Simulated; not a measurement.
# Cu3P2O8N, a composed functional: a self-consistent calculation at fixed positions

Program: an electronic-structure code (development build), plane waves with its own PAW datasets. The cell is a crystal's, with a point defect. It was generated, and needn't be a real material.

## Input

Lengths are in Å, energies in eV and positions fractional. Keys for the starting density, mixing and convergence are left out.

```yaml
crystal:
  lattice:
    - [4.95915, 0.002074, -0.007757]
    - [1.978035, 5.03161, 0.006402]
    - [0.322456, 1.939161, 6.007683]
  atoms:
    - { symbol: Cu, position: [0.001351, 0.00245, 0.004781] }
    - { symbol: Cu, position: [0.291371, 0.249523, 0.304211] }
    - { symbol: Cu, position: [0.702679, 0.771458, 0.676942] }
    - { symbol: P, position: [0.342638, 0.364802, 0.753092] }
    - { symbol: P, position: [0.63637, 0.642707, 0.252703] }
    - { symbol: O, position: [0.846264, 0.338408, 0.33867] }
    - { symbol: O, position: [0.148755, 0.65122, 0.658705] }
    - { symbol: O, position: [0.332404, 0.65689, 0.162517] }
    - { symbol: O, position: [0.670346, 0.347227, 0.83422] }
    - { symbol: O, position: [0.227126, 0.221267, 0.001186] }
    - { symbol: O, position: [0.77221, 0.764595, 0.996182] }
    - { symbol: O, position: [0.366284, 0.146594, 0.64634] }
    - { symbol: O, position: [0.612867, 0.869577, 0.361904] }
    - { symbol: "N", position: [0.099906, 0.673288, 0.35851] }
kpoints:
  mp_grid: { grid: [4, 4, 3], shift: [0.5, 0.5, 0.0] }
magnetization:
  spin_polarized: false
scf:
  occupations: { method: gaussian, width: 0.0256 }
  lower_state_search: "off"
hamiltonian:
  pseudopotentials: { kind: paw }
  xc: { exchange: { rpw86: 0.25, b88: 0.75 }, correlation: pbe }
basis:
  ecutwfc: 420
```

## Result

- Free energy: -26372.2538 eV per cell, -1883.7324 eV per atom (its zero depends on the PAW datasets)
- Energy extrapolated to zero smearing: -26372.2515 eV per cell
- Valence electrons: 120
- k-points at the start of the run: 24
- Spin: not polarised

Electrons near each atom are the smooth valence density's integral over a sphere (radii in Å: Cu 1.40, P 1.39, O 0.95, N 1.02). The spheres may overlap, only waves up to 11 Å⁻¹ are summed, and the values aren't ionic charges.

| Atom | Electrons |
|---|---|
| Cu 1 | 18.84 |
| Cu 2 | 18.67 |
| Cu 3 | 18.69 |
| P 4 | 9.20 |
| P 5 | 8.58 |
| O 6 | 5.83 |
| O 7 | 5.94 |
| O 8 | 5.84 |
| O 9 | 5.71 |
| O 10 | 5.79 |
| O 11 | 5.72 |
| O 12 | 5.94 |
| O 13 | 5.89 |
| N 14 | 4.50 |

Long-wave Fourier components of the smooth valence density, as its integral over the cell times exp(-iG·r), in electrons:

| h k l | d, Å | Re | Im |
|---|---|---|---|
| 0 0 1 | 6.005 | 5.06 | -4.43 |
| 0 1 0 | 4.785 | 9.67 | 2.69 |
| 1 0 0 | 4.603 | 2.32 | -3.08 |
| 0 1 1 | 4.476 | -3.13 | -1.79 |
| 1 1 0 | 4.176 | -22.5 | 4.21 |
| 1 1 1 | 3.816 | 23.7 | -4.62 |
| 1 0 -1 | 3.784 | 38.6 | 2.46 |
| 1 0 1 | 3.535 | -3.89 | -2.92 |
| 0 1 -1 | 3.280 | 29.5 | -5.47 |
| 1 1 -1 | 3.139 | 27.6 | -2.02 |
| 0 0 2 | 3.002 | -10.3 | 0.16 |
| 0 1 2 | 2.993 | 43.7 | -0.94 |
| 1 -1 0 | 2.835 | 37.2 | 0.88 |
| 1 -1 -1 | 2.822 | 13.0 | -2.27 |

This state isn't known to be the ground state.
